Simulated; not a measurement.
# YH3, PBE: a self-consistent calculation at fixed positions

Program: an electronic-structure code (development build), plane waves with its own PAW datasets. The system is an isolated atom, molecule or cluster in a periodic box.

## Input

Lengths are in Å, energies in eV and positions fractional. Keys for the starting density, mixing and convergence are left out.

```yaml
crystal:
  lattice:
    - [14.21807, 0.0, 0.0]
    - [0.0, 14.167037, 0.0]
    - [0.0, 0.0, 12.165189]
  atoms:
    - { symbol: "Y", position: [0.53028455, 0.484068758, 0.484943429] }
    - { symbol: H, position: [0.627382252, 0.373959986, 0.56450287] }
    - { symbol: H, position: [0.372617748, 0.462361326, 0.453701736] }
    - { symbol: H, position: [0.592447992, 0.626040014, 0.43549713] }
kpoints:
  mp_grid: { grid: [1, 1, 1], shift: [0.0, 0.0, 0.0] }
magnetization:
  spin_polarized: false
scf:
  occupations: { method: fermi_dirac, width: 0.0493 }
  lower_state_search: "off"
hamiltonian:
  pseudopotentials: { kind: paw }
  xc: pbe
basis:
  ecutwfc: 420
```

## Result

- Free energy: -3892.9862 eV per cell, -973.2466 eV per atom (its zero depends on the PAW datasets)
- Energy extrapolated to zero smearing: -3892.9862 eV per cell
- Valence electrons: 14
- k-points at the start of the run: 1
- Spin: not polarised

Electrons near each atom are the smooth valence density's integral over a sphere (radii in Å: Y 1.40, H 0.66). The spheres may overlap, only waves up to 11 Å⁻¹ are summed, and the values aren't ionic charges.

| Atom | Electrons |
|---|---|
| Y 1 | 8.58 |
| H 2 | 0.58 |
| H 3 | 0.58 |
| H 4 | 0.58 |

Long-wave Fourier components of the smooth valence density, as its integral over the cell times exp(-iG·r), in electrons:

| h k l | d, Å | Re | Im |
|---|---|---|---|
| 1 0 0 | 14.218 | -12.3 | 2.53 |
| 0 1 0 | 14.167 | -12.6 | -1.27 |
| 0 0 1 | 12.165 | -13.1 | -1.27 |
| 1 1 0 | 10.036 | 11.3 | -0.99 |
| 1 -1 0 | 10.036 | 11.1 | -2.97 |
| 1 0 1 | 9.243 | 11.4 | -1.16 |
| 1 0 -1 | 9.243 | 11.8 | -3.51 |
| 0 1 1 | 9.229 | 12.5 | 2.43 |
| 0 1 -1 | 9.229 | 11.3 | -0.01 |
| 1 1 1 | 7.741 | -11.0 | 0.27 |
| 1 1 -1 | 7.741 | -10.5 | 1.51 |
| 1 -1 1 | 7.741 | -9.90 | 1.18 |
| 1 -1 -1 | 7.741 | -11.2 | 4.42 |
| 2 0 0 | 7.109 | 8.36 | -4.30 |

This state isn't known to be the ground state.
